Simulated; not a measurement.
# Ni2Na4O4, PBE: a self-consistent calculation at fixed positions

Program: an electronic-structure code (development build), plane waves with its own PAW datasets. The cell is strained, with displaced atoms. It was generated, and needn't be a real material.

## Input

Lengths are in Å, energies in eV and positions fractional. Keys for the starting density, mixing and convergence are left out.

```yaml
crystal:
  lattice:
    - [2.863165, -0.00381, -0.004678]
    - [1.438432, -5.126159, 0.00488]
    - [0.013736, 0.01179, -8.395278]
  atoms:
    - { symbol: Ni, position: [0.14198, 0.764139, 0.006506] }
    - { symbol: Ni, position: [0.890218, 0.226757, 0.502269] }
    - { symbol: Na, position: [0.387614, 0.228858, 0.161158] }
    - { symbol: Na, position: [0.646889, 0.785912, 0.657224] }
    - { symbol: Na, position: [0.157287, 0.697413, 0.339252] }
    - { symbol: Na, position: [0.851974, 0.306199, 0.829322] }
    - { symbol: O, position: [0.517951, 0.03259, 0.40559] }
    - { symbol: O, position: [0.553278, 0.92442, 0.910472] }
    - { symbol: O, position: [0.33504, 0.426979, 0.5899] }
    - { symbol: O, position: [0.753737, 0.530932, 0.098184] }
kpoints:
  mp_grid: { grid: [6, 4, 2], shift: [0.5, 0.0, 0.0] }
magnetization:
  spin_polarized: false
scf:
  occupations: { method: fermi_dirac }
  lower_state_search: "off"
hamiltonian:
  pseudopotentials: { kind: paw }
  xc: pbe
basis:
  ecutwfc: 420
```

## Result

- Free energy: -19896.2920 eV per cell, -1989.6292 eV per atom (its zero depends on the PAW datasets)
- Energy extrapolated to zero smearing: -19896.2817 eV per cell
- Valence electrons: 96
- k-points at the start of the run: 24
- Spin: not polarised

Electrons near each atom are the smooth valence density's integral over a sphere (radii in Å: Ni 1.38, Na 1.40, O 0.95). The spheres may overlap, only waves up to 11 Å⁻¹ are summed, and the values aren't ionic charges.

| Atom | Electrons |
|---|---|
| Ni 1 | 18.31 |
| Ni 2 | 18.38 |
| Na 3 | 8.59 |
| Na 4 | 8.46 |
| Na 5 | 8.42 |
| Na 6 | 8.35 |
| O 7 | 5.65 |
| O 8 | 5.68 |
| O 9 | 5.65 |
| O 10 | 5.61 |

Long-wave Fourier components of the smooth valence density, as its integral over the cell times exp(-iG·r), in electrons:

| h k l | d, Å | Re | Im |
|---|---|---|---|
| 0 0 1 | 8.395 | -0.71 | -0.74 |
| 0 1 0 | 5.124 | 1.25 | 0.05 |
| 0 1 -1 | 4.379 | -2.41 | 20.9 |
| 0 1 1 | 4.368 | -1.21 | 21.7 |
| 0 0 2 | 4.198 | 25.3 | -2.42 |
| 0 1 -2 | 3.252 | 6.52 | -8.85 |
| 0 1 2 | 3.243 | 2.93 | 11.0 |
| 0 0 3 | 2.798 | -0.45 | -1.56 |
| 1 1 0 | 2.760 | 8.40 | 0.70 |
| 1 0 0 | 2.756 | 6.48 | 1.37 |
| 1 1 1 | 2.623 | 11.7 | 5.16 |
| 1 0 1 | 2.621 | -13.6 | -10.5 |
| 1 1 -1 | 2.620 | -11.2 | 6.48 |
| 1 0 -1 | 2.615 | 12.8 | -10.7 |

This state isn't known to be the ground state.
